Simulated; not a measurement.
# Au4Dy2, a composed functional +U: a self-consistent calculation at fixed positions

Program: an electronic-structure code (development build), plane waves with its own PAW datasets. The cell is a known structure type with other elements put in, then strained and with its atoms displaced. It was generated, and needn't be a real material.

## Input

Lengths are in Å, energies in eV and positions fractional. Keys for the starting density, mixing and convergence are left out.

```yaml
crystal:
  lattice:
    - [-0.100372, 3.937662, 4.004629]
    - [3.973622, -0.070319, 3.974575]
    - [3.997652, 3.931638, -0.094348]
  atoms:
    - { symbol: Au, position: [0.621545, 0.596852, 0.628419] }
    - { symbol: Au, position: [0.105438, 0.606058, 0.659267] }
    - { symbol: Au, position: [0.630068, 0.595241, 0.127034] }
    - { symbol: Au, position: [0.630611, 0.169416, 0.614604] }
    - { symbol: Dy, position: [0.010084, 0.018114, 0.984628] }
    - { symbol: Dy, position: [0.26181, 0.237651, 0.239489] }
kpoints:
  mp_grid: { grid: [4, 4, 4], shift: [0.5, 0.0, 0.5] }
magnetization:
  spin_polarized: false
scf:
  occupations: { method: fermi_dirac }
hamiltonian:
  pseudopotentials: { kind: paw }
  xc:
    exchange: { pbe: { weight: 1.0, kappa: 0.848, mu: 0.2578 } }
    correlation: pbe
  hubbard:
    projectors: all-electron-ortho-atomic
    sites: [{ species: Dy, l: f, u_eff: 5.96 }]
basis:
  ecutwfc: 420
```

## Result

- Free energy: -74145.1085 eV per cell, -12357.5181 eV per atom (its zero depends on the PAW datasets)
- Energy extrapolated to zero smearing: -74145.0692 eV per cell
- Valence electrons: 116
- k-points at the start of the run: 32
- Spin: not polarised

Electrons near each atom are the smooth valence density's integral over a sphere (radii in Å: Au 1.40, Dy 1.40). The spheres may overlap, only waves up to 11 Å⁻¹ are summed, and the values aren't ionic charges.

| Atom | Electrons |
|---|---|
| Au 1 | 18.02 |
| Au 2 | 17.91 |
| Au 3 | 17.94 |
| Au 4 | 18.04 |
| Dy 5 | 17.95 |
| Dy 6 | 17.95 |

Eigenvalues of the Hubbard occupation matrices (for one spin):

- Dy 5 4f: 0.00 0.00 0.99 0.99 0.99 0.99 0.99
- Dy 6 4f: 0.00 0.00 0.99 0.99 0.99 0.99 0.99

Long-wave Fourier components of the smooth valence density, as its integral over the cell times exp(-iG·r), in electrons:

| h k l | d, Å | Re | Im |
|---|---|---|---|
| 1 0 0 | 4.686 | -5.17 | 6.67 |
| 0 0 1 | 4.676 | -2.72 | 8.77 |
| 0 1 0 | 4.641 | -12.8 | -4.31 |
| 1 1 1 | 4.533 | -9.26 | -3.97 |
| 1 1 0 | 4.035 | 5.82 | -3.38 |
| 0 1 1 | 4.034 | 1.53 | -2.73 |
| 1 0 1 | 3.969 | 2.35 | 0.57 |
| 1 0 -1 | 2.898 | 25.1 | -7.94 |
| 1 -1 0 | 2.857 | 24.4 | -8.09 |
| 0 1 -1 | 2.853 | 24.4 | 4.95 |
| 1 2 1 | 2.809 | 25.4 | 6.32 |
| 2 1 1 | 2.806 | 24.0 | -7.46 |
| 1 1 2 | 2.802 | 24.0 | -5.36 |
| 1 -1 -1 | 2.459 | 24.3 | 25.5 |

This state isn't known to be the ground state.
